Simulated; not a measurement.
# Al2Ag2Te4, a composed functional: a self-consistent calculation at fixed positions

Program: an electronic-structure code (development build), plane waves with its own PAW datasets. The cell is strained, with displaced atoms. It was generated, and needn't be a real material.

## Input

Lengths are in Å, energies in eV and positions fractional. Keys for the starting density, mixing and convergence are left out.

```yaml
crystal:
  lattice:
    - [-0.01479, 6.183381, 0.037373]
    - [6.264315, -0.01479, -0.035514]
    - [3.158128, 3.049184, -5.872153]
  atoms:
    - { symbol: Al, position: [0.477004, 0.495086, 0.99689] }
    - { symbol: Al, position: [0.241564, 0.729811, 0.517051] }
    - { symbol: Ag, position: [0.990269, 0.982857, 0.014929] }
    - { symbol: Ag, position: [0.745646, 0.23466, 0.499843] }
    - { symbol: Te, position: [0.411517, 0.359189, 0.740142] }
    - { symbol: Te, position: [0.600552, 0.10199, 0.273742] }
    - { symbol: Te, position: [0.880323, 0.879076, 0.756104] }
    - { symbol: Te, position: [0.164089, 0.612392, 0.239303] }
kpoints:
  mp_grid: { grid: [2, 2, 2], shift: [0, 0, 0] }
magnetization:
  spin_polarized: false
scf:
  occupations: { method: fermi_dirac }
hamiltonian:
  pseudopotentials: { kind: paw }
  xc:
    exchange: hjs_pbesol
    correlation: pbesol
    exx: { coeff: 0.201, omega: 0.291 }
basis:
  ecutwfc: 420
```

## Result

The hybrid ran on the mesh above. Its free energy and density were then corrected to a 4×3×3 mesh, by adding the change that a PBEsol run showed between the two meshes.

- Free energy: -43825.5102 eV per cell, -5478.1888 eV per atom (its zero depends on the PAW datasets)
- Valence electrons: 108
- k-points at the start of the run: 8
- Spin: not polarised

Electrons near each atom are the smooth valence density's integral over a sphere (radii in Å: Al 1.40, Ag 1.40, Te 1.40). The spheres may overlap, only waves up to 11 Å⁻¹ are summed, and the values aren't ionic charges.

| Atom | Electrons |
|---|---|
| Al 1 | 2.14 |
| Al 2 | 2.01 |
| Ag 3 | 18.18 |
| Ag 4 | 18.32 |
| Te 5 | 14.30 |
| Te 6 | 14.27 |
| Te 7 | 14.25 |
| Te 8 | 14.32 |

Long-wave Fourier components of the smooth valence density, as the integral over the cell of the density times exp(-iG·r), in electrons:

| h k l | d, Å | Re | Im |
|---|---|---|---|
| 0 0 1 | 5.872 | -1.48 | -1.26 |
| 0 1 1 | 5.553 | 13.8 | 18.6 |
| 0 1 0 | 5.501 | 18.0 | -13.5 |
| 1 0 0 | 5.498 | 9.00 | 14.2 |
| 1 0 1 | 5.444 | 12.9 | -14.6 |
| 1 -1 0 | 4.411 | 0.05 | 0.34 |
| 1 1 1 | 4.390 | -0.02 | 2.03 |
| 1 -1 -1 | 3.555 | 23.5 | -41.4 |
| 1 1 0 | 3.517 | 29.8 | 46.2 |
| 1 1 2 | 3.515 | 27.6 | -40.9 |
| 1 -1 1 | 3.499 | 36.8 | 38.7 |
| 0 1 2 | 3.337 | 14.4 | -9.09 |
| 1 0 -1 | 3.326 | 19.8 | -13.5 |
| 0 1 -1 | 3.303 | 8.94 | 17.0 |

This state isn't known to be the ground state.
